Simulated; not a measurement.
# HCl6, a composed functional: a self-consistent calculation at fixed positions

Program: an electronic-structure code (development build), plane waves with its own PAW datasets. The cell is a known structure type with other elements put in, at an estimated volume. It was generated, and needn't be a real material.

## Input

Lengths are in Å, energies in eV and positions fractional. Keys for the starting density, mixing and convergence are left out.

```yaml
crystal:
  lattice:
    - [3.023893, 5.237534, 0.0]
    - [-3.023893, 5.237534, 0.0]
    - [-3.023893, 1.745841, 5.523274]
  atoms:
    - { symbol: H, position: [0.0, 0.0, 0.0] }
    - { symbol: Cl, position: [0.375, 0.84, 0.24] }
    - { symbol: Cl, position: [0.785, 0.135, 0.24] }
    - { symbol: Cl, position: [0.08, 0.545, 0.24] }
    - { symbol: Cl, position: [0.625, 0.16, 0.76] }
    - { symbol: Cl, position: [0.215, 0.865, 0.76] }
    - { symbol: Cl, position: [0.92, 0.455, 0.76] }
kpoints:
  mp_grid: { grid: [2, 3, 2], shift: [0, 0, 0] }
magnetization:
  spin_polarized: false
scf:
  occupations: { method: methfessel_paxton, width: 0.0214 }
hamiltonian:
  pseudopotentials: { kind: paw }
  xc: { exchange: pbe, correlation: pbe, exx: { coeff: 0.212 } }
basis:
  ecutwfc: 420
```

## Result

The hybrid ran on the mesh above. Its free energy and density were then corrected to a 4×4×3 mesh, by adding the change that a PBE run showed between the two meshes.

- Free energy: -6487.5419 eV per cell, -926.7917 eV per atom (its zero depends on the PAW datasets)
- Valence electrons: 43
- k-points at the start of the run: 8
- Spin: not polarised

Electrons near each atom are the smooth valence density's integral over a sphere (radii in Å: H 0.66, Cl 1.28). The spheres may overlap, only waves up to 11 Å⁻¹ are summed, and the values aren't ionic charges.

| Atom | Electrons |
|---|---|
| H 1 | 0.32 |
| Cl 2 | 5.86 |
| Cl 3 | 5.86 |
| Cl 4 | 5.87 |
| Cl 5 | 5.86 |
| Cl 6 | 5.86 |
| Cl 7 | 5.87 |

Long-wave Fourier components of the smooth valence density, as its integral over the cell times exp(-iG·r), in electrons:

| h k l | d, Å | Re | Im |
|---|---|---|---|
| 0 0 1 | 5.523 | 2.85 | 0.00 |
| 1 0 0 | 4.994 | 4.86 | 0.00 |
| 0 1 1 | 4.994 | 4.84 | 0.00 |
| 1 1 0 | 4.994 | 4.84 | 0.00 |
| 0 1 0 | 4.427 | 3.00 | 0.00 |
| 1 0 -1 | 4.427 | 3.01 | 0.00 |
| 1 1 1 | 4.427 | 3.02 | 0.00 |
| 1 0 1 | 3.249 | -0.88 | 0.00 |
| 1 1 -1 | 3.249 | -0.87 | 0.00 |
| 0 1 2 | 3.249 | -0.86 | 0.00 |
| 1 -1 -1 | 3.024 | -9.22 | 0.00 |
| 1 2 1 | 3.024 | -9.19 | 0.00 |
| 2 1 0 | 3.024 | -9.22 | 0.00 |
| 0 1 -1 | 2.800 | -1.80 | 0.00 |

This state isn't known to be the ground state.
